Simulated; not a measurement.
# Cu2Sr3Zn2P4, a composed functional: a self-consistent calculation at fixed positions

Program: an electronic-structure code (development build), plane waves with its own PAW datasets. The cell is disordered. It was generated, and needn't be a real material.

## Input

Lengths are in Å, energies in eV and positions fractional. Keys for the starting density, mixing and convergence are left out.

```yaml
crystal:
  lattice:
    - [6.484053, -0.107655, -0.229633]
    - [0.723325, 6.263112, 0.630857]
    - [-0.100678, 0.650369, 5.973971]
  atoms:
    - { symbol: Cu, position: [0.963869, 0.764769, 0.726882] }
    - { symbol: Cu, position: [0.751128, 0.078174, 0.093204] }
    - { symbol: Sr, position: [0.358267, 0.389745, 0.22574] }
    - { symbol: Zn, position: [0.67645, 0.080073, 0.544921] }
    - { symbol: Zn, position: [0.996729, 0.187159, 0.766151] }
    - { symbol: P, position: [0.311368, 0.891433, 0.63267] }
    - { symbol: P, position: [0.371375, 0.123763, 0.884056] }
    - { symbol: Sr, position: [0.840903, 0.581058, 0.212366] }
    - { symbol: Sr, position: [0.596337, 0.493953, 0.716676] }
    - { symbol: P, position: [0.458894, 0.892006, 0.281571] }
    - { symbol: P, position: [0.151593, 0.871827, 0.059248] }
kpoints:
  mp_grid: { grid: [3, 3, 3], shift: [0.5, 0.0, 0.0] }
magnetization:
  spin_polarized: false
scf:
  occupations: { method: fermi_dirac }
  lower_state_search: "off"
hamiltonian:
  pseudopotentials: { kind: paw }
  xc:
    exchange: { pbe: { weight: 1.0, kappa: 1.186, mu: 0.1063 } }
    correlation: { pbe: { weight: 1.0, beta: 0.0304 } }
basis:
  ecutwfc: 420
```

## Result

- Free energy: -33158.9890 eV per cell, -3014.4535 eV per atom (its zero depends on the PAW datasets)
- Energy extrapolated to zero smearing: -33158.8942 eV per cell
- Valence electrons: 112
- k-points at the start of the run: 14
- Spin: not polarised

Electrons near each atom are the smooth valence density's integral over a sphere (radii in Å: Cu 1.40, Sr 1.40, Zn 1.40, P 1.39). The spheres may overlap, only waves up to 11 Å⁻¹ are summed, and the values aren't ionic charges.

| Atom | Electrons |
|---|---|
| Cu 1 | 18.40 |
| Cu 2 | 18.37 |
| Sr 3 | 8.13 |
| Zn 4 | 11.26 |
| Zn 5 | 11.31 |
| P 6 | 4.51 |
| P 7 | 4.65 |
| Sr 8 | 8.12 |
| Sr 9 | 8.22 |
| P 10 | 4.64 |
| P 11 | 4.60 |

Long-wave Fourier components of the smooth valence density, as its integral over the cell times exp(-iG·r), in electrons:

| h k l | d, Å | Re | Im |
|---|---|---|---|
| 1 0 0 | 6.442 | 10.4 | 26.2 |
| 0 1 0 | 6.167 | 21.7 | -2.46 |
| 0 0 1 | 5.867 | 7.28 | 14.1 |
| 0 1 1 | 4.783 | -3.37 | -2.47 |
| 1 1 0 | 4.715 | 9.10 | 26.0 |
| 1 0 -1 | 4.509 | 4.60 | -17.6 |
| 1 -1 0 | 4.233 | -1.97 | -1.51 |
| 1 0 1 | 4.185 | 7.01 | 22.4 |
| 1 1 1 | 3.882 | 8.75 | 9.06 |
| 0 1 -1 | 3.864 | 12.8 | -9.31 |
| 1 -1 -1 | 3.800 | -11.9 | -4.93 |
| 1 1 -1 | 3.499 | 0.95 | -4.11 |
| 2 0 0 | 3.221 | 0.20 | 7.39 |
| 1 -1 1 | 3.155 | 14.5 | 15.6 |

This state isn't known to be the ground state.
